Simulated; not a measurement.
# Zr6Lu2P2, PBE: a self-consistent calculation at fixed positions

Program: an electronic-structure code (development build), plane waves with its own PAW datasets. The cell is a known structure type with other elements put in, at an estimated volume. It was generated, and needn't be a real material.

## Input

Lengths are in Å, energies in eV and positions fractional. Keys for the starting density, mixing and convergence are left out.

```yaml
crystal:
  lattice:
    - [5.693298, 0.0, 0.0]
    - [0.0, 5.693298, 0.0]
    - [0.0, 0.0, 5.372524]
  atoms:
    - { symbol: Zr, position: [0.0, 0.5, 0.1451] }
    - { symbol: Zr, position: [0.5, 0.0, 0.8549] }
    - { symbol: Zr, position: [0.25, 0.25, 0.5] }
    - { symbol: Zr, position: [0.25, 0.75, 0.5] }
    - { symbol: Zr, position: [0.75, 0.75, 0.5] }
    - { symbol: Zr, position: [0.75, 0.25, 0.5] }
    - { symbol: Lu, position: [0.0, 0.0, 0.0] }
    - { symbol: Lu, position: [0.5, 0.5, 0.0] }
    - { symbol: P, position: [0.0, 0.5, 0.7211] }
    - { symbol: P, position: [0.5, 0.0, 0.2789] }
kpoints:
  mp_grid: { grid: [3, 3, 4], shift: [0.5, 0.5, 0.0] }
magnetization:
  spin_polarized: false
scf:
  occupations: { method: fermi_dirac, width: 0.1123 }
  lower_state_search: "off"
hamiltonian:
  pseudopotentials: { kind: paw }
  xc: pbe
basis:
  ecutwfc: 420
```

## Result

- Free energy: -56074.1889 eV per cell, -5607.4189 eV per atom (its zero depends on the PAW datasets)
- Energy extrapolated to zero smearing: -56074.0550 eV per cell
- Valence electrons: 132
- k-points at the start of the run: 9
- Spin: not polarised

Electrons near each atom are the smooth valence density's integral over a sphere (radii in Å: Zr 1.40, Lu 1.40, P 1.39). The spheres may overlap, only waves up to 11 Å⁻¹ are summed, and the values aren't ionic charges.

| Atom | Electrons |
|---|---|
| Zr 1 | 10.76 |
| Zr 2 | 10.76 |
| Zr 3 | 10.82 |
| Zr 4 | 10.82 |
| Zr 5 | 10.82 |
| Zr 6 | 10.82 |
| Lu 7 | 23.06 |
| Lu 8 | 23.06 |
| P 9 | 5.72 |
| P 10 | 5.72 |

Long-wave Fourier components of the smooth valence density, as its integral over the cell times exp(-iG·r), in electrons:

| h k l | d, Å | Re | Im |
|---|---|---|---|
| 0 0 1 | 5.372 | 15.9 | 0.00 |
| 1 1 0 | 4.026 | 17.9 | 0.00 |
| 1 -1 0 | 4.026 | 17.9 | 0.00 |
| 0 1 1 | 3.907 | 0.00 | 6.83 |
| 0 1 -1 | 3.907 | 0.00 | -6.83 |
| 1 0 1 | 3.907 | 0.00 | -6.83 |
| 1 0 -1 | 3.907 | 0.00 | 6.83 |
| 1 1 1 | 3.222 | 28.6 | 0.00 |
| 1 1 -1 | 3.222 | 28.6 | 0.00 |
| 1 -1 1 | 3.222 | 28.6 | 0.00 |
| 1 -1 -1 | 3.222 | 28.6 | 0.00 |
| 0 2 0 | 2.847 | 25.3 | 0.00 |
| 2 0 0 | 2.847 | 25.3 | 0.00 |
| 0 0 2 | 2.686 | 47.7 | 0.00 |

This state isn't known to be the ground state.
